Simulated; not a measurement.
# I8Ge4B8, LDA: a self-consistent calculation at fixed positions

Program: an electronic-structure code (development build), plane waves with its own PAW datasets. The cell is disordered. It was generated, and needn't be a real material.

## Input

Lengths are in Å, energies in eV and positions fractional. Keys for the starting density, mixing and convergence are left out.

```yaml
crystal:
  lattice:
    - [8.659728, -2.113622, -0.768042]
    - [1.239985, 6.849272, -0.829203]
    - [-0.612204, -0.363401, 8.688209]
  atoms:
    - { symbol: I, position: [0.706124, 0.209336, 0.847166] }
    - { symbol: I, position: [0.693774, 0.46609, 0.199942] }
    - { symbol: I, position: [0.978941, 0.982034, 0.692037] }
    - { symbol: I, position: [0.122409, 0.333885, 0.179168] }
    - { symbol: I, position: [0.540257, 0.005223, 0.105465] }
    - { symbol: I, position: [0.260616, 0.941046, 0.314696] }
    - { symbol: I, position: [0.017614, 0.709841, 0.004071] }
    - { symbol: I, position: [0.447219, 0.379801, 0.436439] }
    - { symbol: Ge, position: [0.361461, 0.115259, 0.683192] }
    - { symbol: Ge, position: [0.452711, 0.514022, 0.901664] }
    - { symbol: Ge, position: [0.905696, 0.246069, 0.428466] }
    - { symbol: Ge, position: [0.130383, 0.418349, 0.72435] }
    - { symbol: B, position: [0.64305, 0.066756, 0.503084] }
    - { symbol: B, position: [0.71048, 0.713198, 0.514022] }
    - { symbol: B, position: [0.796343, 0.872498, 0.298616] }
    - { symbol: B, position: [0.020165, 0.6281, 0.47928] }
    - { symbol: B, position: [0.831536, 0.517362, 0.70662] }
    - { symbol: B, position: [0.22881, 0.025057, 0.954042] }
    - { symbol: B, position: [0.299167, 0.717062, 0.574062] }
    - { symbol: B, position: [0.546293, 0.820732, 0.760718] }
kpoints:
  mp_grid: { grid: [2, 3, 2], shift: [0.5, 0.5, 0.5] }
magnetization:
  spin_polarized: false
scf:
  occupations: { method: gaussian, width: 0.1405 }
  lower_state_search: "off"
hamiltonian:
  pseudopotentials: { kind: paw }
  xc: lda
basis:
  ecutwfc: 420
```

## Result

- Free energy: -76872.9219 eV per cell, -3843.6461 eV per atom (its zero depends on the PAW datasets)
- Energy extrapolated to zero smearing: -76872.8661 eV per cell
- Valence electrons: 216
- k-points at the start of the run: 6
- Spin: not polarised

Electrons near each atom are the smooth valence density's integral over a sphere (radii in Å: I 1.40, Ge 1.40, B 1.15). The spheres may overlap, only waves up to 11 Å⁻¹ are summed, and the values aren't ionic charges.

| Atom | Electrons |
|---|---|
| I 1 | 14.98 |
| I 2 | 15.00 |
| I 3 | 14.98 |
| I 4 | 15.00 |
| I 5 | 14.99 |
| I 6 | 14.99 |
| I 7 | 14.96 |
| I 8 | 14.97 |
| Ge 9 | 12.43 |
| Ge 10 | 12.35 |
| Ge 11 | 12.41 |
| Ge 12 | 12.46 |
| B 13 | 1.96 |
| B 14 | 1.96 |
| B 15 | 1.95 |
| B 16 | 1.97 |
| B 17 | 1.97 |
| B 18 | 1.94 |
| B 19 | 1.97 |
| B 20 | 1.98 |

Long-wave Fourier components of the smooth valence density, as its integral over the cell times exp(-iG·r), in electrons:

| h k l | d, Å | Re | Im |
|---|---|---|---|
| 1 0 0 | 8.829 | -0.08 | -9.00 |
| 0 0 1 | 8.486 | 4.71 | -0.85 |
| 0 1 0 | 6.887 | -0.82 | -36.6 |
| 1 0 -1 | 6.653 | -5.97 | 2.05 |
| 0 1 -1 | 5.892 | -10.4 | 8.45 |
| 1 0 1 | 5.694 | -3.83 | 16.7 |
| 1 -1 0 | 5.642 | -6.58 | -15.0 |
| 1 1 0 | 5.240 | 4.68 | 5.16 |
| 1 1 -1 | 5.000 | 20.2 | 4.15 |
| 0 1 1 | 4.930 | -5.11 | 23.0 |
| 1 -1 1 | 4.808 | -27.8 | 5.43 |
| 1 -1 -1 | 4.596 | -5.65 | -12.3 |
| 2 0 0 | 4.414 | 19.8 | -8.56 |
| 0 0 2 | 4.243 | -20.5 | -1.25 |

This state isn't known to be the ground state.
